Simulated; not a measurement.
# Tl2Ho2, PBE: a self-consistent calculation at fixed positions

Program: an electronic-structure code (development build), plane waves with its own PAW datasets. The cell is strained, with displaced atoms. It was generated, and needn't be a real material.

## Input

Lengths are in Å, energies in eV and positions fractional. Keys for the starting density, mixing and convergence are left out.

```yaml
crystal:
  lattice:
    - [3.675771, 0.001148, -3.696993]
    - [-0.018447, 3.481525, -0.019595]
    - [3.605854, -0.038042, 3.627076]
  atoms:
    - { symbol: Tl, position: [0.001488, 0.517775, 0.515209] }
    - { symbol: Tl, position: [0.516401, 0.520419, 0.993766] }
    - { symbol: Ho, position: [0.008496, 0.991761, 0.9892] }
    - { symbol: Ho, position: [0.509622, 0.007982, 0.500949] }
kpoints:
  mp_grid: { grid: [4, 5, 4], shift: [0.5, 0.0, 0.5] }
magnetization:
  spin_polarized: false
scf:
  occupations: { method: fermi_dirac }
  lower_state_search: "off"
hamiltonian:
  pseudopotentials: { kind: paw }
  xc: pbe
basis:
  ecutwfc: 420
```

## Result

- Free energy: -45523.2340 eV per cell, -11380.8085 eV per atom (its zero depends on the PAW datasets)
- Energy extrapolated to zero smearing: -45522.5800 eV per cell
- Valence electrons: 68
- k-points at the start of the run: 40
- Spin: not polarised

Electrons near each atom are the smooth valence density's integral over a sphere (radii in Å: Tl 1.40, Ho 1.40). The spheres may overlap, only waves up to 11 Å⁻¹ are summed, and the values aren't ionic charges.

| Atom | Electrons |
|---|---|
| Tl 1 | 11.56 |
| Tl 2 | 11.55 |
| Ho 3 | 19.09 |
| Ho 4 | 19.08 |

Long-wave Fourier components of the smooth valence density, as its integral over the cell times exp(-iG·r), in electrons:

| h k l | d, Å | Re | Im |
|---|---|---|---|
| 1 0 0 | 5.213 | 0.06 | 1.10 |
| 0 0 1 | 5.114 | 0.00 | 2.69 |
| 1 0 -1 | 3.661 | 13.9 | -2.23 |
| 1 0 1 | 3.640 | 13.9 | 0.62 |
| 0 1 0 | 3.481 | 13.8 | 1.97 |
| 0 1 -1 | 2.898 | 0.10 | 1.36 |
| 1 1 0 | 2.896 | -0.05 | 0.74 |
| 1 -1 0 | 2.895 | -0.04 | -1.76 |
| 0 1 1 | 2.858 | -0.19 | 1.56 |
| 2 0 0 | 2.607 | 35.8 | -4.07 |
| 0 0 2 | 2.557 | 35.1 | 0.86 |
| 1 1 -1 | 2.537 | 34.8 | -3.72 |
| 1 -1 1 | 2.529 | 35.0 | -0.24 |
| 1 -1 -1 | 2.509 | 34.4 | -1.09 |

This state isn't known to be the ground state.
